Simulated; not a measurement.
# MgSr, ωPBEh: a self-consistent calculation at fixed positions

Program: an electronic-structure code (development build), plane waves with its own PAW datasets. The cell is a crystal's, with a point defect. It was generated, and needn't be a real material.

## Input

Lengths are in Å, energies in eV and positions fractional. Keys for the starting density, mixing and convergence are left out.

```yaml
crystal:
  lattice:
    - [4.020914, 0.098224, 0.060103]
    - [0.098224, 3.952429, -0.003007]
    - [0.060103, -0.003007, 3.897165]
  atoms:
    - { symbol: Mg, position: [0.497471, 0.612921, 0.500825] }
    - { symbol: Sr, position: [0.056297, 0.10376, 0.012977] }
kpoints:
  mp_grid: { grid: [3, 3, 3], shift: [0, 0, 0] }
magnetization:
  spin_polarized: false
scf:
  occupations: { method: methfessel_paxton, width: 0.0163 }
hamiltonian:
  pseudopotentials: { kind: paw }
  xc: wpbeh
basis:
  ecutwfc: 420
```

## Result

The hybrid ran on the mesh above. Its free energy and density were then corrected to a 5×5×5 mesh, by adding the change that a PBE run showed between the two meshes.

- Free energy: -5470.1877 eV per cell, -2735.0938 eV per atom (its zero depends on the PAW datasets)
- Valence electrons: 20
- k-points at the start of the run: 14
- Spin: not polarised

Electrons near each atom are the smooth valence density's integral over a sphere (radii in Å: Mg 1.40, Sr 1.40). The spheres may overlap, only waves up to 11 Å⁻¹ are summed, and the values aren't ionic charges.

| Atom | Electrons |
|---|---|
| Mg 1 | 8.90 |
| Sr 2 | 8.07 |

Long-wave Fourier components of the smooth valence density, as its integral over the cell times exp(-iG·r), in electrons:

| h k l | d, Å | Re | Im |
|---|---|---|---|
| 1 0 0 | 4.016 | -2.27 | -2.24 |
| 0 1 0 | 3.949 | -1.23 | 1.52 |
| 0 0 1 | 3.896 | -1.97 | -0.44 |
| 1 1 0 | 2.888 | 7.66 | -8.10 |
| 1 0 1 | 2.840 | 10.8 | -1.72 |
| 0 1 -1 | 2.777 | 8.67 | -6.65 |
| 0 1 1 | 2.770 | 8.22 | -7.24 |
| 1 0 -1 | 2.755 | 10.8 | -0.96 |
| 1 -1 0 | 2.749 | 9.02 | 5.72 |
| 1 1 1 | 2.342 | -3.24 | 1.09 |
| 1 1 -1 | 2.298 | -2.85 | 1.38 |
| 1 -1 1 | 2.270 | -1.57 | -3.38 |
| 1 -1 -1 | 2.222 | -1.77 | -2.96 |
| 2 0 0 | 2.008 | 7.58 | -1.33 |

This state isn't known to be the ground state.
